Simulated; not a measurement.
# YB5, r2SCAN: a self-consistent calculation at fixed positions

Program: an electronic-structure code (development build), plane waves with its own PAW datasets. The system is an isolated atom, molecule or cluster in a periodic box.

## Input

Lengths are in Å, energies in eV and positions fractional. Keys for the starting density, mixing and convergence are left out.

```yaml
crystal:
  lattice:
    - [14.555727, 0.0, 0.0]
    - [0.0, 12.614805, 0.0]
    - [0.0, 0.0, 13.219471]
  atoms:
    - { symbol: "Y", position: [0.461168487, 0.578281402, 0.402428973] }
    - { symbol: B, position: [0.571799667, 0.468512775, 0.554724923] }
    - { symbol: B, position: [0.463507465, 0.453500341, 0.587991152] }
    - { symbol: B, position: [0.365484876, 0.421718598, 0.528656487] }
    - { symbol: B, position: [0.373295847, 0.531539449, 0.597571027] }
    - { symbol: B, position: [0.634515124, 0.565874528, 0.513561057] }
kpoints:
  mp_grid: { grid: [1, 1, 1], shift: [0.0, 0.0, 0.0] }
magnetization:
  spin_polarized: false
scf:
  occupations: { method: fermi_dirac }
  lower_state_search: "off"
hamiltonian:
  pseudopotentials: { kind: paw }
  xc: r2scan
basis:
  ecutwfc: 500
```

## Result

- Free energy: -4628.1400 eV per cell, -771.3567 eV per atom (its zero depends on the PAW datasets)
- Energy extrapolated to zero smearing: -4628.0327 eV per cell
- Valence electrons: 26
- k-points at the start of the run: 1
- Spin: not polarised

Electrons near each atom are the smooth valence density's integral over a sphere (radii in Å: Y 1.40, B 1.15). The spheres may overlap, only waves up to 11 Å⁻¹ are summed, and the values aren't ionic charges.

| Atom | Electrons |
|---|---|
| Y 1 | 8.68 |
| B 2 | 2.85 |
| B 3 | 3.14 |
| B 4 | 2.70 |
| B 5 | 2.72 |
| B 6 | 2.41 |

Long-wave Fourier components of the smooth valence density, as its integral over the cell times exp(-iG·r), in electrons:

| h k l | d, Å | Re | Im |
|---|---|---|---|
| 1 0 0 | 14.556 | -21.3 | -3.79 |
| 0 0 1 | 13.220 | -22.0 | -0.53 |
| 0 1 0 | 12.615 | -22.7 | 3.60 |
| 1 0 1 | 9.786 | 17.9 | 4.09 |
| 1 0 -1 | 9.786 | 17.8 | 1.60 |
| 1 1 0 | 9.533 | 18.2 | 0.00 |
| 1 -1 0 | 9.533 | 19.0 | 6.58 |
| 0 1 1 | 9.126 | 22.0 | -2.65 |
| 0 1 -1 | 9.126 | 16.3 | -2.90 |
| 1 1 1 | 7.732 | -17.8 | -1.29 |
| 1 1 -1 | 7.732 | -12.2 | 1.45 |
| 1 -1 1 | 7.732 | -13.6 | -5.24 |
| 1 -1 -1 | 7.732 | -18.8 | -4.76 |
| 2 0 0 | 7.278 | 11.0 | 5.66 |

This state isn't known to be the ground state.
